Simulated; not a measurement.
# Ge2Cd2S8Li4, a composed functional: a self-consistent calculation at fixed positions

Program: an electronic-structure code (development build), plane waves with its own PAW datasets. The cell is a known structure type with other elements put in, then strained and with its atoms displaced. It was generated, and needn't be a real material.

## Input

Lengths are in Å, energies in eV and positions fractional. Keys for the starting density, mixing and convergence are left out.

```yaml
crystal:
  lattice:
    - [7.675186, 0.01514, -0.131134]
    - [0.013262, 6.826923, -0.005609]
    - [-0.106955, -0.005223, 6.436525]
  atoms:
    - { symbol: Ge, position: [0.474451, 0.182234, 0.81356] }
    - { symbol: Ge, position: [0.999206, 0.80606, 0.336257] }
    - { symbol: Cd, position: [0.498695, 0.844203, 0.332787] }
    - { symbol: Cd, position: [0.020573, 0.129955, 0.790012] }
    - { symbol: S, position: [0.521529, 0.186202, 0.185318] }
    - { symbol: S, position: [0.026768, 0.835135, 0.653014] }
    - { symbol: S, position: [0.499795, 0.860194, 0.718413] }
    - { symbol: S, position: [0.982565, 0.163724, 0.199426] }
    - { symbol: S, position: [0.226871, 0.33089, 0.716856] }
    - { symbol: S, position: [0.216046, 0.691658, 0.186777] }
    - { symbol: S, position: [0.731753, 0.319389, 0.711515] }
    - { symbol: S, position: [0.75809, 0.667765, 0.201361] }
    - { symbol: Li, position: [0.209456, 0.335184, 0.281905] }
    - { symbol: Li, position: [0.281861, 0.657637, 0.832687] }
    - { symbol: Li, position: [0.723492, 0.331592, 0.275107] }
    - { symbol: Li, position: [0.716436, 0.687669, 0.773583] }
kpoints:
  mp_grid: { grid: [3, 3, 3], shift: [0.5, 0.0, 0.5] }
magnetization:
  spin_polarized: false
scf:
  occupations: { method: fermi_dirac }
  lower_state_search: "off"
hamiltonian:
  pseudopotentials: { kind: paw }
  xc: { exchange: r2scan, correlation: pbe }
basis:
  ecutwfc: 500
```

## Result

- Free energy: -33220.8288 eV per cell, -2076.3018 eV per atom (its zero depends on the PAW datasets)
- Energy extrapolated to zero smearing: -33220.8288 eV per cell
- Valence electrons: 128
- k-points at the start of the run: 14
- Spin: not polarised

Electrons near each atom are the smooth valence density's integral over a sphere (radii in Å: Ge 1.40, Cd 1.40, S 1.32, Li 1.40). The spheres may overlap, only waves up to 11 Å⁻¹ are summed, and the values aren't ionic charges.

| Atom | Electrons |
|---|---|
| Ge 1 | 13.03 |
| Ge 2 | 13.44 |
| Cd 3 | 18.75 |
| Cd 4 | 19.13 |
| S 5 | 5.44 |
| S 6 | 5.75 |
| S 7 | 5.50 |
| S 8 | 5.35 |
| S 9 | 5.62 |
| S 10 | 5.55 |
| S 11 | 5.34 |
| S 12 | 5.43 |
| Li 13 | 2.86 |
| Li 14 | 2.94 |
| Li 15 | 3.47 |
| Li 16 | 2.96 |

Long-wave Fourier components of the smooth valence density, as the integral over the cell of the density times exp(-iG·r), in electrons:

| h k l | d, Å | Re | Im |
|---|---|---|---|
| 1 0 0 | 7.672 | 0.73 | -3.83 |
| 0 1 0 | 6.827 | 28.8 | 1.45 |
| 0 0 1 | 6.434 | -4.35 | 2.14 |
| 1 1 0 | 5.110 | -0.21 | -6.33 |
| 1 -1 0 | 5.090 | 2.33 | 1.88 |
| 1 0 -1 | 5.014 | -5.36 | -8.71 |
| 1 0 1 | 4.850 | 5.54 | 5.52 |
| 0 1 -1 | 4.686 | -39.2 | -23.4 |
| 0 1 1 | 4.679 | 33.0 | -14.1 |
| 1 1 -1 | 4.048 | -0.39 | -4.78 |
| 1 -1 -1 | 4.034 | 2.52 | -14.9 |
| 1 1 1 | 3.956 | 5.27 | 7.82 |
| 1 -1 1 | 3.951 | 3.17 | 12.2 |
| 2 0 0 | 3.836 | 43.3 | -6.50 |

This state isn't known to be the ground state.
